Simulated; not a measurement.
# DyTaBa2O6, r2SCAN: a self-consistent calculation at fixed positions

Program: an electronic-structure code (development build), plane waves with its own PAW datasets. The cell is a known structure type with other elements put in, at an estimated volume. It was generated, and needn't be a real material.

## Input

Lengths are in Å, energies in eV and positions fractional. Keys for the starting density, mixing and convergence are left out.

```yaml
crystal:
  lattice:
    - [0.0, 4.28537353, 4.28537353]
    - [4.28537353, 0.0, 4.28537353]
    - [4.28537353, 4.28537353, 0.0]
  atoms:
    - { symbol: Dy, position: [0.0, 0.0, 0.0], spin: 5.0 }
    - { symbol: Ta, position: [0.5, 0.5, 0.5] }
    - { symbol: Ba, position: [0.25, 0.25, 0.25] }
    - { symbol: Ba, position: [0.75, 0.75, 0.75] }
    - { symbol: O, position: [0.732185128, 0.267814872, 0.267814872] }
    - { symbol: O, position: [0.267814872, 0.732185128, 0.732185128] }
    - { symbol: O, position: [0.267814872, 0.732185128, 0.267814872] }
    - { symbol: O, position: [0.732185128, 0.267814872, 0.732185128] }
    - { symbol: O, position: [0.267814872, 0.267814872, 0.732185128] }
    - { symbol: O, position: [0.732185128, 0.732185128, 0.267814872] }
kpoints:
  mp_grid: { grid: [4, 4, 4], shift: [0.0, 0.0, 0.0] }
magnetization:
  spin_polarized: true
scf:
  occupations: { method: gaussian, width: 0.0604 }
hamiltonian:
  pseudopotentials: { kind: paw }
  xc: r2scan
basis:
  ecutwfc: 500
```

## Result

- Free energy: -35921.6319 eV per cell, -3592.1632 eV per atom (its zero depends on the PAW datasets)
- Energy extrapolated to zero smearing: -35921.6319 eV per cell
- Valence electrons: 89
- k-points at the start of the run: 36 (the crystal's symmetry wasn't imposed)
- Spin: collinear
- Total spin moment of the cell: about 5.0 μB

Electrons near each atom are the smooth valence density's integral over a sphere (radii in Å: Dy 1.40, Ta 1.40, Ba 1.40, O 0.95). The spheres may overlap, only waves up to 11 Å⁻¹ are summed, and the values aren't ionic charges. The spin moments are the program's own, from other spheres that don't overlap.

| Atom | Electrons | Spin moment, μB |
|---|---|---|
| Dy 1 | 17.86 | 4.90 |
| Ta 2 | 11.87 | 0.00 |
| Ba 3 | 7.33 | 0.00 |
| Ba 4 | 7.33 | 0.00 |
| O 5 | 5.75 | 0.00 |
| O 6 | 5.75 | 0.00 |
| O 7 | 5.75 | 0.00 |
| O 8 | 5.75 | 0.00 |
| O 9 | 5.75 | 0.00 |
| O 10 | 5.75 | 0.00 |

Long-wave Fourier components of the smooth valence density, as its integral over the cell times exp(-iG·r), in electrons:

| h k l | d, Å | Re | Im |
|---|---|---|---|
| 0 0 1 | 4.948 | 2.95 | 0.00 |
| 0 1 0 | 4.948 | 2.95 | 0.00 |
| 1 0 0 | 4.948 | 2.95 | 0.00 |
| 1 1 1 | 4.948 | 2.95 | 0.00 |
| 0 1 1 | 4.285 | 23.9 | 0.00 |
| 1 0 1 | 4.285 | 23.9 | 0.00 |
| 1 1 0 | 4.285 | 23.9 | 0.00 |
| 0 1 -1 | 3.030 | 17.3 | 0.00 |
| 1 0 -1 | 3.030 | 17.3 | 0.00 |
| 1 1 2 | 3.030 | 17.3 | 0.00 |
| 1 -1 0 | 3.030 | 17.3 | 0.00 |
| 1 2 1 | 3.030 | 17.3 | 0.00 |
| 2 1 1 | 3.030 | 17.3 | 0.00 |
| 1 1 -1 | 2.584 | 6.73 | 0.00 |

This state isn't known to be the ground state. An open f shell has many self-consistent states, and a run often ends in a higher one.
